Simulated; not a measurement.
# F6KAgCs2, r2SCAN: a self-consistent calculation at fixed positions

Program: an electronic-structure code (development build), plane waves with its own PAW datasets. The cell is strained, with displaced atoms. It was generated, and needn't be a real material.

## Input

Lengths are in Å, energies in eV and positions fractional. Keys for the starting density, mixing and convergence are left out.

```yaml
crystal:
  lattice:
    - [0.120292, 4.472865, 4.454288]
    - [4.353172, 0.123493, 4.451087]
    - [4.538608, 4.6551, -0.061942]
  atoms:
    - { symbol: F, position: [0.780541, 0.239012, 0.233397] }
    - { symbol: F, position: [0.223714, 0.773531, 0.220204] }
    - { symbol: F, position: [0.217299, 0.763438, 0.779185] }
    - { symbol: F, position: [0.749193, 0.223339, 0.783657] }
    - { symbol: F, position: [0.22364, 0.23277, 0.783309] }
    - { symbol: F, position: [0.77245, 0.778402, 0.220106] }
    - { symbol: K, position: [0.506596, 0.514281, 0.475209] }
    - { symbol: Ag, position: [0.98929, 0.01112, 0.997944] }
    - { symbol: Cs, position: [0.256402, 0.246028, 0.258458] }
    - { symbol: Cs, position: [0.743492, 0.759632, 0.738179] }
kpoints:
  mp_grid: { grid: [4, 4, 4], shift: [0.0, 0.0, 0.5] }
magnetization:
  spin_polarized: false
scf:
  occupations: { method: fermi_dirac }
  lower_state_search: "off"
hamiltonian:
  pseudopotentials: { kind: paw }
  xc: r2scan
basis:
  ecutwfc: 500
```

## Result

- Free energy: -25382.1669 eV per cell, -2538.2167 eV per atom (its zero depends on the PAW datasets)
- Energy extrapolated to zero smearing: -25382.0397 eV per cell
- Valence electrons: 88
- k-points at the start of the run: 32
- Spin: not polarised

Electrons near each atom are the smooth valence density's integral over a sphere (radii in Å: F 0.96, K 1.40, Ag 1.40, Cs 1.40). The spheres may overlap, only waves up to 11 Å⁻¹ are summed, and the values aren't ionic charges.

| Atom | Electrons |
|---|---|
| F 1 | 6.72 |
| F 2 | 6.71 |
| F 3 | 6.70 |
| F 4 | 6.71 |
| F 5 | 6.70 |
| F 6 | 6.72 |
| K 7 | 8.00 |
| Ag 8 | 18.34 |
| Cs 9 | 6.70 |
| Cs 10 | 6.70 |

Long-wave Fourier components of the smooth valence density, as the integral over the cell of the density times exp(-iG·r), in electrons:

| h k l | d, Å | Re | Im |
|---|---|---|---|
| 0 0 1 | 5.311 | 15.4 | -1.03 |
| 1 1 1 | 5.214 | 12.8 | 0.06 |
| 1 0 0 | 5.028 | 14.0 | 1.47 |
| 0 1 0 | 5.021 | 14.3 | -0.54 |
| 1 0 1 | 4.494 | 24.6 | 0.57 |
| 1 1 0 | 4.483 | 24.5 | 0.75 |
| 0 1 1 | 4.378 | 24.3 | -0.39 |
| 1 1 2 | 3.249 | 14.5 | 0.93 |
| 0 1 -1 | 3.194 | 14.7 | -2.18 |
| 2 1 1 | 3.155 | 13.9 | -1.14 |
| 1 0 -1 | 3.154 | 14.5 | -0.05 |
| 1 2 1 | 3.110 | 13.5 | 1.07 |
| 1 -1 0 | 3.034 | 13.2 | 1.64 |
| 1 0 2 | 2.769 | 6.60 | -0.54 |

This state isn't known to be the ground state.
